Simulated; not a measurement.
# Mn2K2As2, a composed functional: a self-consistent calculation at fixed positions

Program: an electronic-structure code (development build), plane waves with its own PAW datasets. The cell is a known structure type with other elements put in, at an estimated volume. It was generated, and needn't be a real material.

## Input

Lengths are in Å, energies in eV and positions fractional. Keys for the starting density, mixing and convergence are left out.

```yaml
crystal:
  lattice:
    - [4.31644386, 0.0, 0.0]
    - [0.0, 4.31644386, 0.0]
    - [0.0, 0.0, 7.74233718]
  atoms:
    - { symbol: Mn, position: [0.0, 0.0, 0.0], spin: 4.5 }
    - { symbol: Mn, position: [0.5, 0.5, 0.0], spin: -4.5 }
    - { symbol: K, position: [0.5, 0.0, 0.644] }
    - { symbol: K, position: [0.0, 0.5, 0.356] }
    - { symbol: As, position: [0.5, 0.0, 0.188] }
    - { symbol: As, position: [0.0, 0.5, 0.812] }
kpoints:
  mp_grid: { grid: [4, 4, 3], shift: [0, 0, 0] }
magnetization:
  spin_polarized: true
scf:
  occupations: { method: gaussian, width: 0.0685 }
hamiltonian:
  pseudopotentials: { kind: paw }
  xc:
    exchange: pbe
    correlation: pbe
    exx: { coeff: 0.428, omega: 0.195 }
basis:
  ecutwfc: 420
```

## Result

- Free energy: -20595.6821 eV per cell, -3432.6137 eV per atom (its zero depends on the PAW datasets)
- Energy extrapolated to zero smearing: -20595.6821 eV per cell
- Valence electrons: 78
- k-points at the start of the run: 12
- Spin: collinear
- Total spin moment of the cell: about 0.0 μB

Electrons near each atom are the smooth valence density's integral over a sphere (radii in Å: Mn 1.40, K 1.40, As 1.40). The spheres may overlap, only waves up to 11 Å⁻¹ are summed, and the values aren't ionic charges. The spin moments are the program's own, from other spheres that don't overlap.

| Atom | Electrons | Spin moment, μB |
|---|---|---|
| Mn 1 | 14.06 | 4.42 |
| Mn 2 | 14.06 | -4.42 |
| K 3 | 7.87 | 0.00 |
| K 4 | 7.87 | 0.00 |
| As 5 | 14.28 | 0.00 |
| As 6 | 14.28 | 0.00 |

Long-wave Fourier components of the smooth valence density, as its integral over the cell times exp(-iG·r), in electrons:

| h k l | d, Å | Re | Im |
|---|---|---|---|
| 0 0 1 | 7.742 | 28.9 | 0.00 |
| 0 0 2 | 3.871 | 3.61 | 0.00 |
| 0 1 1 | 3.770 | 0.00 | -12.1 |
| 0 1 -1 | 3.770 | 0.00 | 12.1 |
| 1 0 1 | 3.770 | 0.00 | 12.1 |
| 1 0 -1 | 3.770 | 0.00 | -12.1 |
| 1 1 0 | 3.052 | -9.97 | 0.00 |
| 1 -1 0 | 3.052 | -9.97 | 0.00 |
| 0 1 2 | 2.882 | 0.00 | -23.2 |
| 0 1 -2 | 2.882 | 0.00 | 23.2 |
| 1 0 2 | 2.882 | 0.00 | 23.2 |
| 1 0 -2 | 2.882 | 0.00 | -23.2 |
| 1 1 1 | 2.840 | 18.6 | 0.00 |
| 1 1 -1 | 2.840 | 18.6 | 0.00 |

This state isn't known to be the ground state.
